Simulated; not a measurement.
# TeCl3, r2SCAN: a self-consistent calculation at fixed positions

Program: an electronic-structure code (development build), plane waves with its own PAW datasets. The system is an isolated atom, molecule or cluster in a periodic box.

## Input

Lengths are in Å, energies in eV and positions fractional. Keys for the starting density, mixing and convergence are left out.

```yaml
crystal:
  lattice:
    - [11.161215, 0.0, 0.0]
    - [0.0, 10.993931, 0.0]
    - [0.0, 0.0, 9.886129]
  atoms:
    - { symbol: Te, position: [0.508873934, 0.532368311, 0.486212606] }
    - { symbol: Cl, position: [0.332683136, 0.662254745, 0.446775251] }
    - { symbol: Cl, position: [0.517615228, 0.337745255, 0.375591712] }
    - { symbol: Cl, position: [0.667316864, 0.61042994, 0.624408288] }
kpoints:
  mp_grid: { grid: [1, 1, 1], shift: [0.0, 0.0, 0.0] }
magnetization:
  spin_polarized: true
scf:
  occupations: { method: fermi_dirac }
hamiltonian:
  pseudopotentials: { kind: paw }
  xc: r2scan
basis:
  ecutwfc: 500
```

## Result

- Free energy: -10246.7414 eV per cell, -2561.6853 eV per atom (its zero depends on the PAW datasets)
- Energy extrapolated to zero smearing: -10246.7394 eV per cell
- Valence electrons: 37
- k-points at the start of the run: 1
- Spin: collinear
- Total spin moment of the cell: about 1.0 μB

Electrons near each atom are the smooth valence density's integral over a sphere (radii in Å: Te 1.40, Cl 1.28). The spheres may overlap, only waves up to 11 Å⁻¹ are summed, and the values aren't ionic charges. The spin moments are the program's own, from other spheres that don't overlap.

| Atom | Electrons | Spin moment, μB |
|---|---|---|
| Te 1 | 13.88 | 0.24 |
| Cl 2 | 6.15 | 0.08 |
| Cl 3 | 6.17 | 0.09 |
| Cl 4 | 6.18 | 0.09 |

Long-wave Fourier components of the smooth valence density, as its integral over the cell times exp(-iG·r), in electrons:

| h k l | d, Å | Re | Im |
|---|---|---|---|
| 1 0 0 | 11.161 | -28.3 | 1.55 |
| 0 1 0 | 10.994 | -26.8 | 7.32 |
| 0 0 1 | 9.886 | -30.4 | -3.46 |
| 1 1 0 | 7.832 | 23.0 | -4.69 |
| 1 -1 0 | 7.832 | 19.7 | -0.28 |
| 1 0 1 | 7.401 | 18.5 | 4.47 |
| 1 0 -1 | 7.401 | 28.7 | -4.42 |
| 0 1 1 | 7.351 | 18.0 | -5.75 |
| 0 1 -1 | 7.351 | 27.2 | -8.16 |
| 1 1 1 | 6.139 | -13.2 | -2.33 |
| 1 1 -1 | 6.139 | -27.7 | 10.5 |
| 1 -1 1 | 6.139 | -16.7 | 0.30 |
| 1 -1 -1 | 6.139 | -15.9 | -3.55 |
| 2 0 0 | 5.581 | 12.7 | -2.69 |

This state isn't known to be the ground state.
